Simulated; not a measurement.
# O12Bi4Ag4, r2SCAN: a self-consistent calculation at fixed positions

Program: an electronic-structure code (development build), plane waves with its own PAW datasets. The cell is strained, with displaced atoms. It was generated, and needn't be a real material.

## Input

Lengths are in Å, energies in eV and positions fractional. Keys for the starting density, mixing and convergence are left out.

```yaml
crystal:
  lattice:
    - [5.676563, 3.304176, -5.48541]
    - [-2.857312, 4.918707, -0.04275]
    - [2.859462, 1.593799, 5.472311]
  atoms:
    - { symbol: O, position: [0.356927, 0.313184, 0.156108] }
    - { symbol: O, position: [0.883687, 0.817116, 0.672488] }
    - { symbol: O, position: [0.23724, 0.803701, 0.029895] }
    - { symbol: O, position: [0.767193, 0.282613, 0.535727] }
    - { symbol: O, position: [0.06457, 0.338355, 0.853741] }
    - { symbol: O, position: [0.556082, 0.913995, 0.358454] }
    - { symbol: O, position: [0.13861, 0.190853, 0.336875] }
    - { symbol: O, position: [0.60972, 0.682393, 0.846202] }
    - { symbol: O, position: [0.24602, 0.700017, 0.417333] }
    - { symbol: O, position: [0.753543, 0.192244, 0.946131] }
    - { symbol: O, position: [0.406848, 0.126618, 0.616689] }
    - { symbol: O, position: [0.944824, 0.575754, 0.144705] }
    - { symbol: Bi, position: [0.194388, 0.489493, 0.167747] }
    - { symbol: Bi, position: [0.638957, 0.9907, 0.648425] }
    - { symbol: Bi, position: [0.333216, 0.986981, 0.302898] }
    - { symbol: Bi, position: [0.834181, 0.549623, 0.8324] }
    - { symbol: Ag, position: [0.359826, 0.526816, 0.799201] }
    - { symbol: Ag, position: [0.850632, 0.006269, 0.263001] }
    - { symbol: Ag, position: [0.126038, 0.995673, 0.729875] }
    - { symbol: Ag, position: [0.628935, 0.516538, 0.228604] }
kpoints:
  mp_grid: { grid: [2, 3, 3], shift: [0.5, 0.5, 0.5] }
magnetization:
  spin_polarized: false
scf:
  occupations: { method: gaussian, width: 0.2441 }
  lower_state_search: "off"
hamiltonian:
  pseudopotentials: { kind: paw }
  xc: r2scan
basis:
  ecutwfc: 500
```

## Result

- Free energy: -86858.5733 eV per cell, -4342.9287 eV per atom (its zero depends on the PAW datasets)
- Energy extrapolated to zero smearing: -86858.5334 eV per cell
- Valence electrons: 208
- k-points at the start of the run: 9
- Spin: not polarised

Electrons near each atom are the smooth valence density's integral over a sphere (radii in Å: O 0.95, Bi 1.40, Ag 1.40). The spheres may overlap, only waves up to 11 Å⁻¹ are summed, and the values aren't ionic charges.

| Atom | Electrons |
|---|---|
| O 1 | 5.99 |
| O 2 | 5.70 |
| O 3 | 5.73 |
| O 4 | 5.55 |
| O 5 | 5.57 |
| O 6 | 5.87 |
| O 7 | 5.68 |
| O 8 | 5.65 |
| O 9 | 5.80 |
| O 10 | 5.52 |
| O 11 | 5.65 |
| O 12 | 5.63 |
| Bi 13 | 13.85 |
| Bi 14 | 13.08 |
| Bi 15 | 13.46 |
| Bi 16 | 13.08 |
| Ag 17 | 17.85 |
| Ag 18 | 17.76 |
| Ag 19 | 17.88 |
| Ag 20 | 17.78 |

Long-wave Fourier components of the smooth valence density, as the integral over the cell of the density times exp(-iG·r), in electrons:

| h k l | d, Å | Re | Im |
|---|---|---|---|
| 1 0 0 | 8.453 | -2.52 | -4.44 |
| 0 0 1 | 6.298 | 5.15 | -3.64 |
| 0 1 0 | 5.688 | 2.41 | 5.01 |
| 1 0 -1 | 5.476 | 8.81 | -9.05 |
| 1 1 0 | 4.726 | 10.2 | -1.78 |
| 1 -1 0 | 4.712 | 12.1 | 6.25 |
| 1 0 1 | 4.710 | 9.44 | 0.87 |
| 0 1 -1 | 4.253 | -32.7 | 1.56 |
| 2 0 0 | 4.226 | -35.8 | 1.39 |
| 0 1 1 | 4.190 | -42.3 | 3.79 |
| 1 1 -1 | 3.975 | 2.28 | -0.85 |
| 1 -1 -1 | 3.916 | 2.49 | -0.41 |
| 2 0 -1 | 3.794 | -5.28 | -5.20 |
| 1 -1 1 | 3.645 | 8.45 | 5.34 |

This state isn't known to be the ground state.
